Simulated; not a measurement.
# As2Cd2Ca, PBE: a self-consistent calculation at fixed positions

Program: an electronic-structure code (development build), plane waves with its own PAW datasets. The cell is strained, with displaced atoms. It was generated, and needn't be a real material.

## Input

Lengths are in Å, energies in eV and positions fractional. Keys for the starting density, mixing and convergence are left out.

```yaml
crystal:
  lattice:
    - [4.452188, 0.00354, -0.037605]
    - [-2.223028, 3.811885, 0.006268]
    - [-0.061524, -0.023679, 7.279787]
  atoms:
    - { symbol: As, position: [0.299678, 0.630839, 0.239291] }
    - { symbol: As, position: [0.676804, 0.35755, 0.713985] }
    - { symbol: Cd, position: [0.316991, 0.644656, 0.635109] }
    - { symbol: Cd, position: [0.625834, 0.321389, 0.352162] }
    - { symbol: Ca, position: [0.00189, 0.010323, 0.042145] }
kpoints:
  mp_grid: { grid: [5, 5, 3], shift: [0.5, 0.0, 0.5] }
magnetization:
  spin_polarized: false
scf:
  occupations: { method: gaussian, width: 0.1433 }
  lower_state_search: "off"
hamiltonian:
  pseudopotentials: { kind: paw }
  xc: pbe
basis:
  ecutwfc: 420
```

## Result

- Free energy: -28040.3789 eV per cell, -5608.0758 eV per atom (its zero depends on the PAW datasets)
- Energy extrapolated to zero smearing: -28040.3789 eV per cell
- Valence electrons: 80
- k-points at the start of the run: 38
- Spin: not polarised

Electrons near each atom are the smooth valence density's integral over a sphere (radii in Å: As 1.40, Cd 1.40, Ca 1.40). The spheres may overlap, only waves up to 11 Å⁻¹ are summed, and the values aren't ionic charges.

| Atom | Electrons |
|---|---|
| As 1 | 14.22 |
| As 2 | 14.17 |
| Cd 3 | 18.83 |
| Cd 4 | 18.84 |
| Ca 5 | 8.42 |

Long-wave Fourier components of the smooth valence density, as its integral over the cell times exp(-iG·r), in electrons:

| h k l | d, Å | Re | Im |
|---|---|---|---|
| 0 0 1 | 7.279 | -17.0 | -3.49 |
| 1 0 0 | 3.847 | -19.3 | -3.88 |
| 1 -1 0 | 3.842 | -16.4 | -0.92 |
| 0 1 0 | 3.814 | -24.7 | -2.69 |
| 0 0 2 | 3.639 | -22.0 | -10.3 |
| 1 0 -1 | 3.427 | 18.6 | -1.15 |
| 1 -1 -1 | 3.414 | 15.3 | 4.91 |
| 0 1 -1 | 3.387 | 19.4 | 4.81 |
| 1 -1 1 | 3.382 | 12.6 | 0.93 |
| 1 0 1 | 3.377 | 15.0 | 0.31 |
| 0 1 1 | 3.369 | 13.5 | -0.14 |
| 1 0 -2 | 2.668 | 31.2 | 3.93 |
| 1 -1 -2 | 2.657 | -5.29 | 0.17 |
| 0 1 -2 | 2.642 | 0.35 | -1.79 |

This state isn't known to be the ground state.
